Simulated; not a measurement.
# Y2Eu2Cd2, BLYP: a self-consistent calculation at fixed positions

Program: an electronic-structure code (development build), plane waves with its own PAW datasets. The cell is a known structure type with other elements put in, then strained and with its atoms displaced. It was generated, and needn't be a real material.

## Input

Lengths are in Å, energies in eV and positions fractional. Keys for the starting density, mixing and convergence are left out.

```yaml
crystal:
  lattice:
    - [2.461582, 4.263546, -5.5e-05]
    - [-2.461453, 4.263471, -3.1e-05]
    - [-4.2e-05, -8.6e-05, 8.575639]
  atoms:
    - { symbol: "Y", position: [0.328139, 0.331046, 0.253012] }
    - { symbol: "Y", position: [0.666822, 0.665811, 0.751417] }
    - { symbol: Eu, position: [0.991696, 0.012751, 0.997604] }
    - { symbol: Eu, position: [0.999955, 0.999172, 0.496018] }
    - { symbol: Cd, position: [0.343471, 0.335503, 0.755475] }
    - { symbol: Cd, position: [0.67165, 0.663906, 0.250233] }
kpoints:
  mp_grid: { grid: [4, 4, 2], shift: [0.0, 0.0, 0.5] }
magnetization:
  spin_polarized: false
scf:
  occupations: { method: fermi_dirac }
  lower_state_search: "off"
hamiltonian:
  pseudopotentials: { kind: paw }
  xc: blyp
basis:
  ecutwfc: 420
```

## Result

- Free energy: -41824.7082 eV per cell, -6970.7847 eV per atom (its zero depends on the PAW datasets)
- Energy extrapolated to zero smearing: -41824.2779 eV per cell
- Valence electrons: 96
- k-points at the start of the run: 16
- Spin: not polarised

Electrons near each atom are the smooth valence density's integral over a sphere (radii in Å: Y 1.40, Eu 1.40, Cd 1.40). The spheres may overlap, only waves up to 11 Å⁻¹ are summed, and the values aren't ionic charges.

| Atom | Electrons |
|---|---|
| Y 1 | 8.98 |
| Y 2 | 8.98 |
| Eu 3 | 14.74 |
| Eu 4 | 14.74 |
| Cd 5 | 18.98 |
| Cd 6 | 18.98 |

Long-wave Fourier components of the smooth valence density, as its integral over the cell times exp(-iG·r), in electrons:

| h k l | d, Å | Re | Im |
|---|---|---|---|
| 0 0 1 | 8.576 | 0.53 | -0.17 |
| 0 0 2 | 4.288 | -22.5 | 2.57 |
| 1 0 0 | 4.263 | 1.02 | 1.33 |
| 1 1 0 | 4.263 | 1.91 | 0.23 |
| 0 1 0 | 4.263 | 0.84 | -1.03 |
| 1 0 -1 | 3.818 | -15.3 | 1.86 |
| 1 1 -1 | 3.818 | 15.8 | -1.48 |
| 1 0 1 | 3.818 | 14.7 | -1.26 |
| 1 1 1 | 3.818 | -16.2 | 1.39 |
| 0 1 -1 | 3.818 | -15.4 | -1.13 |
| 0 1 1 | 3.818 | 14.9 | -1.48 |
| 1 0 -2 | 3.023 | 37.4 | -0.21 |
| 1 1 -2 | 3.023 | 38.4 | -0.83 |
| 1 0 2 | 3.023 | 39.1 | -0.01 |

This state isn't known to be the ground state.
